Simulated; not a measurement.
# Li3TbBi2, PBE: a self-consistent calculation at fixed positions

Program: an electronic-structure code (development build), plane waves with its own PAW datasets. The cell is strained, with displaced atoms. It was generated, and needn't be a real material.

## Input

Lengths are in Å, energies in eV and positions fractional. Keys for the starting density, mixing and convergence are left out.

```yaml
crystal:
  lattice:
    - [4.579333, -0.124299, 0.0071]
    - [-2.397313, 4.024089, -0.106835]
    - [0.011241, -0.188812, 7.48892]
  atoms:
    - { symbol: Li, position: [0.333776, 0.668755, 0.645503] }
    - { symbol: Li, position: [0.673847, 0.335127, 0.353474] }
    - { symbol: Li, position: [0.988727, 0.995896, 0.499871] }
    - { symbol: Tb, position: [0.005658, 0.002355, 0.998209] }
    - { symbol: Bi, position: [0.337406, 0.667665, 0.252213] }
    - { symbol: Bi, position: [0.659862, 0.328697, 0.754749] }
kpoints:
  mp_grid: { grid: [5, 5, 3], shift: [0.0, 0.5, 0.0] }
magnetization:
  spin_polarized: false
scf:
  occupations: { method: fermi_dirac }
  lower_state_search: "off"
hamiltonian:
  pseudopotentials: { kind: paw }
  xc: pbe
basis:
  ecutwfc: 420
```

## Result

- Free energy: -35349.8488 eV per cell, -5891.6415 eV per atom (its zero depends on the PAW datasets)
- Energy extrapolated to zero smearing: -35349.4134 eV per cell
- Valence electrons: 58
- k-points at the start of the run: 38
- Spin: not polarised

Electrons near each atom are the smooth valence density's integral over a sphere (radii in Å: Li 1.40, Tb 1.40, Bi 1.40). The spheres may overlap, only waves up to 11 Å⁻¹ are summed, and the values aren't ionic charges.

| Atom | Electrons |
|---|---|
| Li 1 | 2.80 |
| Li 2 | 2.80 |
| Li 3 | 2.54 |
| Tb 4 | 16.82 |
| Bi 5 | 13.03 |
| Bi 6 | 13.04 |

Long-wave Fourier components of the smooth valence density, as its integral over the cell times exp(-iG·r), in electrons:

| h k l | d, Å | Re | Im |
|---|---|---|---|
| 0 0 1 | 7.481 | 11.5 | 0.17 |
| 1 -1 0 | 4.056 | 3.82 | -0.14 |
| 0 1 0 | 3.954 | 3.94 | -0.23 |
| 1 0 0 | 3.870 | 3.11 | -0.38 |
| 0 0 2 | 3.741 | -5.15 | 1.16 |
| 1 -1 1 | 3.607 | 26.2 | -0.62 |
| 0 1 -1 | 3.572 | -1.40 | -1.01 |
| 1 -1 -1 | 3.526 | -1.32 | -0.88 |
| 1 0 -1 | 3.472 | 24.7 | -0.23 |
| 0 1 1 | 3.424 | 25.0 | -0.25 |
| 1 0 1 | 3.404 | -0.67 | -0.33 |
| 0 1 -2 | 2.789 | 17.0 | 0.05 |
| 1 -1 2 | 2.788 | 23.4 | -0.25 |
| 1 0 -2 | 2.723 | 23.5 | -0.21 |

This state isn't known to be the ground state.
